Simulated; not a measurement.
# Cs2La2Zn2Sb6, r2SCAN: a self-consistent calculation at fixed positions

Program: an electronic-structure code (development build), plane waves with its own PAW datasets. The cell is a slab in vacuum. It was generated, and needn't be a real material.

## Input

Lengths are in Å, energies in eV and positions fractional. Keys for the starting density, mixing and convergence are left out.

```yaml
crystal:
  lattice:
    - [13.931492, 0.0, 0.0]
    - [0.74114, 4.195947, 0.0]
    - [0.0, 0.0, 22.33712373]
  atoms:
    - { symbol: Cs, position: [0.697219, 0.179015, 0.41332863] }
    - { symbol: Cs, position: [0.036473, 0.529788, 0.54515192] }
    - { symbol: La, position: [0.370224, 0.822826, 0.47195564] }
    - { symbol: La, position: [0.710722, 0.674859, 0.61946757] }
    - { symbol: Zn, position: [0.510956, 0.29932, 0.56802743] }
    - { symbol: Zn, position: [0.228297, 0.447129, 0.38053243] }
    - { symbol: Sb, position: [0.573953, 0.737401, 0.51376914] }
    - { symbol: Sb, position: [0.154661, 0.954424, 0.43937544] }
    - { symbol: Sb, position: [0.315927, 0.37162, 0.56862101] }
    - { symbol: Sb, position: [0.827253, 0.091362, 0.56394328] }
    - { symbol: Sb, position: [0.411783, 0.319603, 0.38993757] }
    - { symbol: Sb, position: [0.912274, 0.575514, 0.39481002] }
kpoints:
  mp_grid: { grid: [2, 4, 1], shift: [0.0, 0.0, 0.0] }
magnetization:
  spin_polarized: false
scf:
  occupations: { method: fermi_dirac }
  lower_state_search: "off"
hamiltonian:
  pseudopotentials: { kind: paw }
  xc: r2scan
efield:
  axis: 3
  dipole_correction: true
basis:
  ecutwfc: 500
```

## Result

- Free energy: -69546.0644 eV per cell, -5795.5054 eV per atom (its zero depends on the PAW datasets)
- Energy extrapolated to zero smearing: -69545.8774 eV per cell
- Valence electrons: 154
- k-points at the start of the run: 6
- Spin: not polarised

Electrons near each atom are the smooth valence density's integral over a sphere (radii in Å: Cs 1.40, La 1.40, Zn 1.40, Sb 1.40). The spheres may overlap, only waves up to 11 Å⁻¹ are summed, and the values aren't ionic charges.

| Atom | Electrons |
|---|---|
| Cs 1 | 6.71 |
| Cs 2 | 6.71 |
| La 3 | 8.43 |
| La 4 | 8.30 |
| Zn 5 | 11.26 |
| Zn 6 | 11.19 |
| Sb 7 | 13.35 |
| Sb 8 | 13.11 |
| Sb 9 | 13.09 |
| Sb 10 | 13.24 |
| Sb 11 | 13.28 |
| Sb 12 | 12.84 |

Long-wave Fourier components of the smooth valence density, as its integral over the cell times exp(-iG·r), in electrons:

| h k l | d, Å | Re | Im |
|---|---|---|---|
| 0 0 1 | 22.337 | -133 | -10.7 |
| 1 0 0 | 13.719 | -18.1 | -8.42 |
| 1 0 1 | 11.690 | 0.58 | 1.31 |
| 1 0 -1 | 11.690 | 33.0 | 14.0 |
| 0 0 2 | 11.169 | 79.5 | 13.2 |
| 1 0 2 | 8.661 | 10.9 | 5.45 |
| 1 0 -2 | 8.661 | -38.0 | -16.4 |
| 0 0 3 | 7.446 | -18.2 | -4.39 |
| 2 0 0 | 6.860 | -8.48 | 14.8 |
| 2 0 1 | 6.557 | 9.13 | -11.6 |
| 2 0 -1 | 6.557 | 0.70 | -10.4 |
| 1 0 3 | 6.544 | -11.9 | -10.5 |
| 1 0 -3 | 6.544 | 31.8 | 14.8 |
| 2 0 2 | 5.845 | -0.16 | 1.08 |

This state isn't known to be the ground state.
